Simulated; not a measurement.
# Pd5ZnSe, PBE: a self-consistent calculation at fixed positions

Program: an electronic-structure code (development build), plane waves with its own PAW datasets. The cell is strained, with displaced atoms. It was generated, and needn't be a real material.

## Input

Lengths are in Å, energies in eV and positions fractional. Keys for the starting density, mixing and convergence are left out.

```yaml
crystal:
  lattice:
    - [4.003161, -0.020999, 0.038461]
    - [-0.020999, 4.037122, -0.020326]
    - [0.067551, -0.0357, 6.687601]
  atoms:
    - { symbol: Pd, position: [0.485749, 0.045472, 0.727338] }
    - { symbol: Pd, position: [0.997638, 0.481757, 0.726799] }
    - { symbol: Pd, position: [0.479171, 0.013351, 0.277724] }
    - { symbol: Pd, position: [0.932429, 0.514665, 0.294828] }
    - { symbol: Pd, position: [0.992529, 0.054697, 0.008019] }
    - { symbol: Zn, position: [0.522615, 0.516989, 0.007485] }
    - { symbol: Se, position: [0.999417, 0.017101, 0.487006] }
kpoints:
  mp_grid: { grid: [5, 5, 3], shift: [0.0, 0.5, 0.5] }
magnetization:
  spin_polarized: false
scf:
  occupations: { method: fermi_dirac }
  lower_state_search: "off"
hamiltonian:
  pseudopotentials: { kind: paw }
  xc: pbe
basis:
  ecutwfc: 420
```

## Result

- Free energy: -43653.7966 eV per cell, -6236.2567 eV per atom (its zero depends on the PAW datasets)
- Energy extrapolated to zero smearing: -43653.7623 eV per cell
- Valence electrons: 118
- k-points at the start of the run: 38
- Spin: not polarised

Electrons near each atom are the smooth valence density's integral over a sphere (radii in Å: Pd 1.40, Zn 1.40, Se 1.40). The spheres may overlap, only waves up to 11 Å⁻¹ are summed, and the values aren't ionic charges.

| Atom | Electrons |
|---|---|
| Pd 1 | 17.39 |
| Pd 2 | 17.43 |
| Pd 3 | 17.51 |
| Pd 4 | 17.53 |
| Pd 5 | 17.40 |
| Zn 6 | 11.37 |
| Se 7 | 15.57 |

Long-wave Fourier components of the smooth valence density, as its integral over the cell times exp(-iG·r), in electrons:

| h k l | d, Å | Re | Im |
|---|---|---|---|
| 0 0 1 | 6.686 | 0.79 | -1.95 |
| 0 1 0 | 4.037 | 15.6 | -10.5 |
| 1 0 0 | 4.002 | 15.8 | 4.95 |
| 0 1 -1 | 3.472 | -11.9 | 0.33 |
| 1 0 1 | 3.464 | -4.36 | 0.97 |
| 0 1 1 | 3.440 | -2.15 | -3.41 |
| 1 0 -1 | 3.405 | -13.2 | 0.64 |
| 0 0 2 | 3.343 | -13.9 | 3.64 |
| 1 -1 0 | 2.857 | -13.3 | -5.77 |
| 1 1 0 | 2.828 | -14.6 | -9.77 |
| 1 -1 1 | 2.648 | 10.6 | 2.02 |
| 1 1 1 | 2.611 | 10.3 | -5.23 |
| 1 -1 -1 | 2.607 | 18.6 | 7.47 |
| 1 1 -1 | 2.598 | 19.6 | -0.70 |

This state isn't known to be the ground state.
